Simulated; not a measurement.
# Ni4O7Ag8, r2SCAN: a self-consistent calculation at fixed positions

Program: an electronic-structure code (development build), plane waves with its own PAW datasets. The cell is a crystal's, with a point defect. It was generated, and needn't be a real material.

## Input

Lengths are in Å, energies in eV and positions fractional. Keys for the starting density, mixing and convergence are left out.

```yaml
crystal:
  lattice:
    - [2.538238, 4.241437, -0.031131]
    - [5.034146, -2.803185, -0.059081]
    - [-0.740251, 1.409894, -7.910888]
  atoms:
    - { symbol: Ni, position: [0.997437, 0.000151, 0.996738] }
    - { symbol: Ni, position: [0.987312, 0.501543, 0.992651] }
    - { symbol: Ni, position: [0.504918, 0.232473, 0.99544] }
    - { symbol: Ni, position: [0.506841, 0.720072, 0.999727] }
    - { symbol: O, position: [0.190596, 0.200731, 0.866933] }
    - { symbol: O, position: [0.211114, 0.737069, 0.878678] }
    - { symbol: O, position: [0.687667, 0.489341, 0.873433] }
    - { symbol: O, position: [0.299016, 0.032662, 0.130639] }
    - { symbol: O, position: [0.310516, 0.521637, 0.123616] }
    - { symbol: O, position: [0.801235, 0.268682, 0.127967] }
    - { symbol: O, position: [0.804799, 0.786114, 0.130567] }
    - { symbol: Ag, position: [0.406699, 0.402351, 0.650133] }
    - { symbol: Ag, position: [0.398591, 0.923074, 0.635878] }
    - { symbol: Ag, position: [0.895636, 0.164273, 0.641442] }
    - { symbol: Ag, position: [0.893797, 0.658991, 0.634297] }
    - { symbol: Ag, position: [0.11619, 0.339368, 0.365791] }
    - { symbol: Ag, position: [0.097478, 0.832905, 0.349691] }
    - { symbol: Ag, position: [0.612089, 0.081948, 0.365597] }
    - { symbol: Ag, position: [0.610276, 0.586629, 0.351723] }
kpoints:
  mp_grid: { grid: [4, 3, 3], shift: [0.0, 0.0, 0.5] }
magnetization:
  spin_polarized: false
scf:
  occupations: { method: fermi_dirac }
  lower_state_search: "off"
hamiltonian:
  pseudopotentials: { kind: paw }
  xc: r2scan
total_charge: 2
basis:
  ecutwfc: 500
```

## Result

- Free energy: -88213.5008 eV per cell, -4642.8158 eV per atom (its zero depends on the PAW datasets)
- Energy extrapolated to zero smearing: -88213.3398 eV per cell
- Valence electrons: 264
- k-points at the start of the run: 19
- Spin: not polarised

Electrons near each atom are the smooth valence density's integral over a sphere (radii in Å: Ni 1.38, O 0.95, Ag 1.40). The spheres may overlap, only waves up to 11 Å⁻¹ are summed, and the values aren't ionic charges.

| Atom | Electrons |
|---|---|
| Ni 1 | 18.38 |
| Ni 2 | 18.17 |
| Ni 3 | 18.03 |
| Ni 4 | 18.85 |
| O 5 | 5.64 |
| O 6 | 5.65 |
| O 7 | 5.76 |
| O 8 | 5.59 |
| O 9 | 5.63 |
| O 10 | 5.63 |
| O 11 | 5.65 |
| Ag 12 | 18.06 |
| Ag 13 | 18.05 |
| Ag 14 | 18.07 |
| Ag 15 | 18.02 |
| Ag 16 | 18.02 |
| Ag 17 | 18.05 |
| Ag 18 | 18.06 |
| Ag 19 | 18.03 |

Long-wave Fourier components of the smooth valence density, as its integral over the cell times exp(-iG·r), in electrons:

| h k l | d, Å | Re | Im |
|---|---|---|---|
| 0 0 1 | 7.919 | 6.50 | -2.98 |
| 0 1 0 | 5.686 | -4.64 | -2.05 |
| 0 1 -1 | 5.013 | -10.0 | 4.52 |
| 1 0 0 | 4.908 | 0.61 | -0.52 |
| 1 0 1 | 4.405 | 4.02 | -2.99 |
| 0 1 1 | 4.305 | -0.31 | -2.09 |
| 1 0 -1 | 3.971 | -3.07 | -2.40 |
| 0 0 2 | 3.959 | 35.3 | -2.49 |
| 1 1 0 | 3.809 | 2.03 | -4.14 |
| 1 -1 0 | 3.628 | 4.72 | -8.26 |
| 1 -1 1 | 3.560 | 8.70 | -4.41 |
| 0 1 -2 | 3.523 | 1.16 | 5.46 |
| 1 1 -1 | 3.456 | 2.33 | -5.81 |
| 1 1 1 | 3.409 | 11.9 | -4.14 |

This state isn't known to be the ground state.
